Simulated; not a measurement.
# Zr2Te2Ge2N2Ti2I2, a composed functional: a self-consistent calculation at fixed positions

Program: an electronic-structure code (development build), plane waves with its own PAW datasets. The cell is a stack of two films. It was generated, and needn't be a real material.

## Input

Lengths are in Å, energies in eV and positions fractional. Keys for the starting density, mixing and convergence are left out.

```yaml
crystal:
  lattice:
    - [8.656526, 0.133221, 0.125875]
    - [-0.05574, -3.750911, -0.023922]
    - [0.120823, 0.05488, 8.234048]
  atoms:
    - { symbol: Zr, position: [0.387929, 0.636115, 0.339007] }
    - { symbol: Zr, position: [0.91146, 0.117907, 0.116162] }
    - { symbol: Te, position: [0.753183, 0.659523, 0.33451] }
    - { symbol: Te, position: [0.530036, 0.122016, 0.113066] }
    - { symbol: Ge, position: [0.133208, 0.169337, 0.341224] }
    - { symbol: Ge, position: [0.158968, 0.62206, 0.113652] }
    - { symbol: "N", position: [0.405337, 0.9639, 0.634957] }
    - { symbol: "N", position: [0.485639, 0.464556, 0.875227] }
    - { symbol: Ti, position: [0.526623, 0.479154, 0.631507] }
    - { symbol: Ti, position: [0.346244, 0.008846, 0.868799] }
    - { symbol: I, position: [0.751596, 0.018703, 0.647997] }
    - { symbol: I, position: [0.127655, 0.484779, 0.872228] }
kpoints:
  mp_grid: { grid: [2, 5, 3], shift: [0.0, 0.5, 0.5] }
magnetization:
  spin_polarized: false
scf:
  occupations: { method: fermi_dirac, width: 0.1032 }
  lower_state_search: "off"
hamiltonian:
  pseudopotentials: { kind: paw }
  xc: { exchange: r2scan, correlation: pbe }
basis:
  ecutwfc: 500
```

## Result

- Free energy: -51815.5188 eV per cell, -4317.9599 eV per atom (its zero depends on the PAW datasets)
- Energy extrapolated to zero smearing: -51815.4134 eV per cell
- Valence electrons: 152
- k-points at the start of the run: 16
- Spin: not polarised

Electrons near each atom are the smooth valence density's integral over a sphere (radii in Å: Zr 1.40, Te 1.40, Ge 1.40, N 1.02, Ti 1.40, I 1.40). The spheres may overlap, only waves up to 11 Å⁻¹ are summed, and the values aren't ionic charges.

| Atom | Electrons |
|---|---|
| Zr 1 | 9.99 |
| Zr 2 | 9.99 |
| Te 3 | 14.21 |
| Te 4 | 14.24 |
| Ge 5 | 12.96 |
| Ge 6 | 13.85 |
| N 7 | 4.81 |
| N 8 | 4.79 |
| Ti 9 | 11.15 |
| Ti 10 | 11.27 |
| I 11 | 15.24 |
| I 12 | 15.60 |

Long-wave Fourier components of the smooth valence density, as its integral over the cell times exp(-iG·r), in electrons:

| h k l | d, Å | Re | Im |
|---|---|---|---|
| 1 0 0 | 8.651 | -12.3 | -10.6 |
| 0 0 1 | 8.231 | 10.4 | -11.3 |
| 1 0 1 | 6.051 | 9.08 | -35.0 |
| 1 0 -1 | 5.879 | 9.41 | -9.37 |
| 2 0 0 | 4.325 | -4.02 | -12.7 |
| 0 0 2 | 4.115 | -15.9 | -2.69 |
| 2 0 1 | 3.875 | 8.20 | -6.13 |
| 2 0 -1 | 3.784 | 19.7 | -8.30 |
| 1 0 2 | 3.759 | 25.4 | 8.31 |
| 0 1 0 | 3.749 | 0.16 | -3.79 |
| 1 0 -2 | 3.675 | -24.4 | -14.3 |
| 1 -1 0 | 3.478 | -2.72 | 15.6 |
| 0 1 -1 | 3.428 | -6.68 | -8.43 |
| 1 1 0 | 3.403 | -5.94 | 11.3 |

This state isn't known to be the ground state.
